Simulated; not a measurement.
# Sc4Sn2Ni4, a composed functional: a self-consistent calculation at fixed positions

Program: an electronic-structure code (development build), plane waves with its own PAW datasets. The cell is strained, with displaced atoms. It was generated, and needn't be a real material.

## Input

Lengths are in Å, energies in eV and positions fractional. Keys for the starting density, mixing and convergence are left out.

```yaml
crystal:
  lattice:
    - [7.278925, 0.06393, -0.028329]
    - [0.06393, 7.12222, 0.000592]
    - [-0.0135, 0.000282, 3.376136]
  atoms:
    - { symbol: Sc, position: [0.13793, 0.653151, 0.576723] }
    - { symbol: Sc, position: [0.316056, 0.166092, 0.386375] }
    - { symbol: Sc, position: [0.848816, 0.366746, 0.43783] }
    - { symbol: Sc, position: [0.63296, 0.848281, 0.465621] }
    - { symbol: Sn, position: [0.972487, 0.0023, 0.087054] }
    - { symbol: Sn, position: [0.44358, 0.506534, 0.008708] }
    - { symbol: Ni, position: [0.385752, 0.865584, 0.907705] }
    - { symbol: Ni, position: [0.111139, 0.368421, 0.104642] }
    - { symbol: Ni, position: [0.647122, 0.120645, 0.00419] }
    - { symbol: Ni, position: [0.893879, 0.664849, 0.049271] }
kpoints:
  mp_grid: { grid: [3, 3, 5], shift: [0.5, 0.5, 0.5] }
magnetization:
  spin_polarized: false
scf:
  occupations: { method: fermi_dirac }
  lower_state_search: "off"
hamiltonian:
  pseudopotentials: { kind: paw }
  xc:
    exchange: { pbe: { weight: 1.0, kappa: 0.861, mu: 0.2664 } }
    correlation: { pbe: { weight: 1.0, beta: 0.0771 } }
basis:
  ecutwfc: 420
```

## Result

- Free energy: -44143.2890 eV per cell, -4414.3289 eV per atom (its zero depends on the PAW datasets)
- Energy extrapolated to zero smearing: -44143.1981 eV per cell
- Valence electrons: 144
- k-points at the start of the run: 23
- Spin: not polarised

Electrons near each atom are the smooth valence density's integral over a sphere (radii in Å: Sc 1.40, Sn 1.40, Ni 1.38). The spheres may overlap, only waves up to 11 Å⁻¹ are summed, and the values aren't ionic charges.

| Atom | Electrons |
|---|---|
| Sc 1 | 9.86 |
| Sc 2 | 9.72 |
| Sc 3 | 9.77 |
| Sc 4 | 9.80 |
| Sn 5 | 12.44 |
| Sn 6 | 12.37 |
| Ni 7 | 17.75 |
| Ni 8 | 18.03 |
| Ni 9 | 17.68 |
| Ni 10 | 17.86 |

Long-wave Fourier components of the smooth valence density, as its integral over the cell times exp(-iG·r), in electrons:

| h k l | d, Å | Re | Im |
|---|---|---|---|
| 1 0 0 | 7.278 | 5.47 | -1.43 |
| 0 1 0 | 7.121 | 1.92 | 3.77 |
| 1 1 0 | 5.136 | -21.1 | 6.89 |
| 1 -1 0 | 5.045 | -19.7 | 11.0 |
| 2 0 0 | 3.639 | 11.0 | 7.42 |
| 0 2 0 | 3.561 | 0.34 | 1.56 |
| 0 0 1 | 3.376 | 43.6 | -16.4 |
| 2 1 0 | 3.264 | -26.1 | 6.74 |
| 1 2 0 | 3.221 | 12.5 | -3.36 |
| 2 -1 0 | 3.217 | 18.2 | -12.1 |
| 1 -2 0 | 3.176 | -20.8 | 2.13 |
| 1 0 -1 | 3.072 | -4.61 | 18.2 |
| 1 0 1 | 3.053 | 4.36 | -13.8 |
| 0 1 1 | 3.051 | -11.8 | 7.23 |

This state isn't known to be the ground state.
